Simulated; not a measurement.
# Gd2S4Na2, PBE: a self-consistent calculation at fixed positions

Program: an electronic-structure code (development build), plane waves with its own PAW datasets. The cell matches entry 1534534 of the Crystallography Open Database, at 1.020 times its volume per atom.

## Input

Lengths are in Å, energies in eV and positions fractional. Keys for the starting density, mixing and convergence are left out.

```yaml
crystal:
  lattice:
    - [2.02274339, 1.16783611, 6.6965137]
    - [-4.04548678, 2.33567221, 13.3930274]
    - [0.0, -2.33566215, 6.6965137]
  atoms:
    - { symbol: Gd, position: [0.0, 0.0, 0.0] }
    - { symbol: Gd, position: [0.0, 0.5, 0.0] }
    - { symbol: S, position: [0.259, 0.1295, 0.259] }
    - { symbol: S, position: [0.259, 0.6295, 0.259] }
    - { symbol: S, position: [0.741, 0.3705, 0.741] }
    - { symbol: S, position: [0.741, 0.8705, 0.741] }
    - { symbol: Na, position: [0.5, 0.25, 0.5] }
    - { symbol: Na, position: [0.5, 0.75, 0.5] }
kpoints:
  mp_grid: { grid: [5, 3, 5], shift: [0.0, 0.0, 0.0] }
magnetization:
  spin_polarized: true
scf:
  occupations: { method: fermi_dirac, width: 0.0282 }
hamiltonian:
  pseudopotentials: { kind: paw }
  xc: pbe
basis:
  ecutwfc: 420
```

## Result

- Free energy: -25260.3561 eV per cell, -3157.5445 eV per atom (its zero depends on the PAW datasets)
- Energy extrapolated to zero smearing: -25260.3561 eV per cell
- Valence electrons: 78
- k-points at the start of the run: 38 (the crystal's symmetry wasn't imposed)
- Spin: collinear
- Total spin moment of the cell: about 0.0 μB

Electrons near each atom are the smooth valence density's integral over a sphere (radii in Å: Gd 1.40, S 1.32, Na 1.40). The spheres may overlap, only waves up to 11 Å⁻¹ are summed, and the values aren't ionic charges. The spin moments are the program's own, from other spheres that don't overlap.

| Atom | Electrons | Spin moment, μB |
|---|---|---|
| Gd 1 | 15.69 | -6.88 |
| Gd 2 | 15.69 | 6.88 |
| S 3 | 5.39 | 0.00 |
| S 4 | 5.39 | 0.00 |
| S 5 | 5.39 | 0.00 |
| S 6 | 5.39 | 0.00 |
| Na 7 | 8.22 | 0.00 |
| Na 8 | 8.22 | 0.00 |

Long-wave Fourier components of the smooth valence density, as its integral over the cell times exp(-iG·r), in electrons:

| h k l | d, Å | Re | Im |
|---|---|---|---|
| 1 2 1 | 6.697 | 18.3 | 0.00 |
| 0 0 1 | 3.451 | 8.33 | 0.00 |
| 1 0 0 | 3.451 | 8.33 | 0.00 |
| 0 2 0 | 3.451 | 8.33 | 0.00 |
| 2 4 2 | 3.348 | 24.6 | 0.00 |
| 1 2 0 | 3.308 | 23.7 | 0.00 |
| 0 2 1 | 3.308 | 23.7 | 0.00 |
| 1 0 1 | 3.308 | 23.7 | 0.00 |
| 1 2 2 | 2.873 | 42.8 | 0.00 |
| 2 2 1 | 2.873 | 42.8 | 0.00 |
| 1 4 1 | 2.873 | 42.8 | 0.00 |
| 2 4 1 | 2.641 | 3.53 | 0.00 |
| 1 4 2 | 2.641 | 3.53 | 0.00 |
| 2 2 2 | 2.641 | 3.53 | 0.00 |

This state isn't known to be the ground state.
